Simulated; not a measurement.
# C3Zn2As4, r2SCAN: a self-consistent calculation at fixed positions

Program: an electronic-structure code (development build), plane waves with its own PAW datasets. The cell is a known structure type with other elements put in, at an estimated volume. It was generated, and needn't be a real material.

## Input

Lengths are in Å, energies in eV and positions fractional. Keys for the starting density, mixing and convergence are left out.

```yaml
crystal:
  lattice:
    - [0.0, 3.735312, 0.0]
    - [7.025098, -1.867656, 0.0]
    - [2.358998, 0.0, -5.518058]
  atoms:
    - { symbol: C, position: [0.1437, 0.2874, 0.41856] }
    - { symbol: C, position: [0.8563, 0.7126, 0.58144] }
    - { symbol: C, position: [0.0, 0.0, 0.0] }
    - { symbol: Zn, position: [0.32838, 0.65676, 0.96341] }
    - { symbol: Zn, position: [0.67162, 0.34324, 0.03659] }
    - { symbol: As, position: [0.20638, 0.41276, 0.83267] }
    - { symbol: As, position: [0.79362, 0.58724, 0.16733] }
    - { symbol: As, position: [0.48895, 0.9779, 0.67972] }
    - { symbol: As, position: [0.51105, 0.0221, 0.32028] }
kpoints:
  mp_grid: { grid: [5, 3, 3], shift: [0.0, 0.5, 0.5] }
magnetization:
  spin_polarized: false
scf:
  occupations: { method: fermi_dirac }
  lower_state_search: "off"
hamiltonian:
  pseudopotentials: { kind: paw }
  xc: r2scan
basis:
  ecutwfc: 500
```

## Result

- Free energy: -26841.9840 eV per cell, -2982.4427 eV per atom (its zero depends on the PAW datasets)
- Energy extrapolated to zero smearing: -26841.9066 eV per cell
- Valence electrons: 96
- k-points at the start of the run: 23
- Spin: not polarised

Electrons near each atom are the smooth valence density's integral over a sphere (radii in Å: C 1.06, Zn 1.40, As 1.40). The spheres may overlap, only waves up to 11 Å⁻¹ are summed, and the values aren't ionic charges.

| Atom | Electrons |
|---|---|
| C 1 | 3.03 |
| C 2 | 3.03 |
| C 3 | 3.04 |
| Zn 4 | 12.32 |
| Zn 5 | 12.32 |
| As 6 | 14.46 |
| As 7 | 14.46 |
| As 8 | 14.34 |
| As 9 | 14.34 |

Long-wave Fourier components of the smooth valence density, as its integral over the cell times exp(-iG·r), in electrons:

| h k l | d, Å | Re | Im |
|---|---|---|---|
| 0 1 0 | 6.460 | -6.55 | 0.00 |
| 0 0 1 | 5.518 | 19.9 | 0.00 |
| 0 1 1 | 5.364 | -27.1 | 0.00 |
| 1 0 0 | 3.588 | -19.0 | 0.00 |
| 1 -1 0 | 3.588 | -18.9 | 0.00 |
| 0 1 -1 | 3.561 | -26.2 | 0.00 |
| 0 2 1 | 3.438 | -21.7 | 0.00 |
| 0 2 0 | 3.230 | 21.1 | 0.00 |
| 1 0 1 | 3.171 | 23.8 | 0.00 |
| 1 -1 -1 | 3.171 | 23.8 | 0.00 |
| 0 1 2 | 2.998 | -2.15 | 0.00 |
| 1 0 -1 | 2.869 | -16.0 | 0.00 |
| 1 -1 1 | 2.869 | -16.0 | 0.00 |
| 1 1 1 | 2.825 | 13.0 | 0.00 |

This state isn't known to be the ground state.
